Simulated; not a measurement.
# Cd2Cu2F8, r2SCAN: a self-consistent calculation at fixed positions

Program: an electronic-structure code (development build), plane waves with its own PAW datasets. The cell matches entry 4030528 of the Crystallography Open Database, at 1.013 times its volume per atom.

## Input

Lengths are in Å, energies in eV and positions fractional. Keys for the starting density, mixing and convergence are left out.

```yaml
crystal:
  lattice:
    - [0.0, 5.351146, 0.0]
    - [5.351146, 0.0, 0.0]
    - [2.675573, 2.675573, -5.182416]
  atoms:
    - { symbol: Cd, position: [0.25, 0.25, 0.5] }
    - { symbol: Cd, position: [0.75, 0.75, 0.5] }
    - { symbol: Cu, position: [0.5, 0.0, 0.0] }
    - { symbol: Cu, position: [0.0, 0.5, 0.0] }
    - { symbol: F, position: [0.8101, 0.3101, 0.746] }
    - { symbol: F, position: [0.3101, 0.4439, 0.746] }
    - { symbol: F, position: [0.4439, 0.9439, 0.746] }
    - { symbol: F, position: [0.9439, 0.8101, 0.746] }
    - { symbol: F, position: [0.6899, 0.5561, 0.254] }
    - { symbol: F, position: [0.1899, 0.6899, 0.254] }
    - { symbol: F, position: [0.0561, 0.1899, 0.254] }
    - { symbol: F, position: [0.5561, 0.0561, 0.254] }
kpoints:
  mp_grid: { grid: [4, 4, 4], shift: [0.0, 0.0, 0.5] }
magnetization:
  spin_polarized: false
scf:
  occupations: { method: cold, width: 0.1771 }
  lower_state_search: "off"
hamiltonian:
  pseudopotentials: { kind: paw }
  xc: r2scan
basis:
  ecutwfc: 500
```

## Result

- Free energy: -36278.5386 eV per cell, -3023.2115 eV per atom (its zero depends on the PAW datasets)
- Energy extrapolated to zero smearing: -36278.5126 eV per cell
- Valence electrons: 134
- k-points at the start of the run: 11
- Spin: not polarised

Electrons near each atom are the smooth valence density's integral over a sphere (radii in Å: Cd 1.40, Cu 1.40, F 0.96). The spheres may overlap, only waves up to 11 Å⁻¹ are summed, and the values aren't ionic charges.

| Atom | Electrons |
|---|---|
| Cd 1 | 18.52 |
| Cd 2 | 18.52 |
| Cu 3 | 18.87 |
| Cu 4 | 18.87 |
| F 5 | 6.73 |
| F 6 | 6.73 |
| F 7 | 6.73 |
| F 8 | 6.73 |
| F 9 | 6.73 |
| F 10 | 6.73 |
| F 11 | 6.73 |
| F 12 | 6.73 |

Long-wave Fourier components of the smooth valence density, as its integral over the cell times exp(-iG·r), in electrons:

| h k l | d, Å | Re | Im |
|---|---|---|---|
| 0 0 1 | 5.182 | -1.47 | 0.00 |
| 1 1 1 | 3.784 | -9.05 | 0.00 |
| 1 -1 0 | 3.784 | -9.05 | 0.00 |
| 1 1 0 | 3.056 | -56.0 | 0.00 |
| 1 1 2 | 3.056 | -56.0 | 0.00 |
| 1 -1 1 | 3.056 | -56.0 | 0.00 |
| 1 -1 -1 | 3.056 | -56.0 | 0.00 |
| 0 2 1 | 2.676 | 24.7 | 0.00 |
| 2 0 1 | 2.676 | 24.7 | 0.00 |
| 0 0 2 | 2.591 | 11.0 | 0.00 |
| 0 2 0 | 2.377 | 3.64 | 0.00 |
| 0 2 2 | 2.377 | 3.64 | 0.00 |
| 2 0 0 | 2.377 | 3.64 | 0.00 |
| 2 0 2 | 2.377 | 3.64 | 0.00 |

This state isn't known to be the ground state.
